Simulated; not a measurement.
# F10Os2B2, a composed functional: a self-consistent calculation at fixed positions

Program: an electronic-structure code (development build), plane waves with its own PAW datasets. The cell is disordered. It was generated, and needn't be a real material.

## Input

Lengths are in Å, energies in eV and positions fractional. Keys for the starting density, mixing and convergence are left out.

```yaml
crystal:
  lattice:
    - [6.376503, -0.225701, -1.327485]
    - [-0.623687, 5.348518, 0.830856]
    - [-0.806378, -0.567976, 5.382256]
  atoms:
    - { symbol: F, position: [0.669027, 0.435826, 0.898186] }
    - { symbol: F, position: [0.431203, 0.346826, 0.469026] }
    - { symbol: F, position: [0.52767, 0.233209, 0.168271] }
    - { symbol: F, position: [0.785588, 0.798178, 0.872408] }
    - { symbol: F, position: [0.011298, 0.058543, 0.792396] }
    - { symbol: F, position: [0.882483, 0.731851, 0.577764] }
    - { symbol: F, position: [0.358858, 0.207372, 0.789564] }
    - { symbol: F, position: [0.208697, 0.855429, 0.719966] }
    - { symbol: F, position: [0.912705, 0.587674, 0.220723] }
    - { symbol: F, position: [0.74811, 0.373343, 0.500523] }
    - { symbol: Os, position: [0.014502, 0.098709, 0.281189] }
    - { symbol: Os, position: [0.514343, 0.726194, 0.156275] }
    - { symbol: B, position: [0.108321, 0.451765, 0.697484] }
    - { symbol: B, position: [0.507472, 0.970256, 0.607997] }
kpoints:
  mp_grid: { grid: [3, 4, 4], shift: [0.0, 0.0, 0.5] }
magnetization:
  spin_polarized: false
scf:
  occupations: { method: fermi_dirac, width: 0.0208 }
  lower_state_search: "off"
hamiltonian:
  pseudopotentials: { kind: paw }
  xc: { exchange: { rpw86: 0.57, slater: 0.43 }, correlation: lyp }
basis:
  ecutwfc: 420
```

## Result

- Free energy: -30816.0957 eV per cell, -2201.1497 eV per atom (its zero depends on the PAW datasets)
- Energy extrapolated to zero smearing: -30816.0762 eV per cell
- Valence electrons: 108
- k-points at the start of the run: 24
- Spin: not polarised

Electrons near each atom are the smooth valence density's integral over a sphere (radii in Å: F 0.96, Os 1.40, B 1.15). The spheres may overlap, only waves up to 11 Å⁻¹ are summed, and the values aren't ionic charges.

| Atom | Electrons |
|---|---|
| F 1 | 6.45 |
| F 2 | 6.51 |
| F 3 | 6.47 |
| F 4 | 6.48 |
| F 5 | 6.52 |
| F 6 | 6.51 |
| F 7 | 6.50 |
| F 8 | 6.53 |
| F 9 | 6.49 |
| F 10 | 6.49 |
| Os 11 | 13.80 |
| Os 12 | 13.82 |
| B 13 | 1.77 |
| B 14 | 1.77 |

Long-wave Fourier components of the smooth valence density, as its integral over the cell times exp(-iG·r), in electrons:

| h k l | d, Å | Re | Im |
|---|---|---|---|
| 1 0 0 | 6.043 | -0.20 | 11.8 |
| 0 1 0 | 5.362 | 2.49 | -1.38 |
| 0 0 1 | 5.144 | -0.06 | -2.85 |
| 1 0 -1 | 4.789 | -15.7 | -1.45 |
| 1 -1 0 | 4.386 | 22.9 | -18.7 |
| 1 -1 -1 | 3.840 | -11.6 | 5.58 |
| 0 1 1 | 3.721 | -0.23 | 13.1 |
| 1 1 0 | 3.718 | 6.18 | -8.81 |
| 0 1 -1 | 3.703 | 4.67 | 2.13 |
| 1 0 1 | 3.395 | -2.95 | 7.26 |
| 1 1 -1 | 3.353 | 5.47 | -4.49 |
| 2 0 -1 | 3.098 | 4.26 | 19.2 |
| 2 0 0 | 3.021 | 16.8 | 7.64 |
| 1 -1 1 | 2.992 | 15.5 | 9.27 |

This state isn't known to be the ground state.
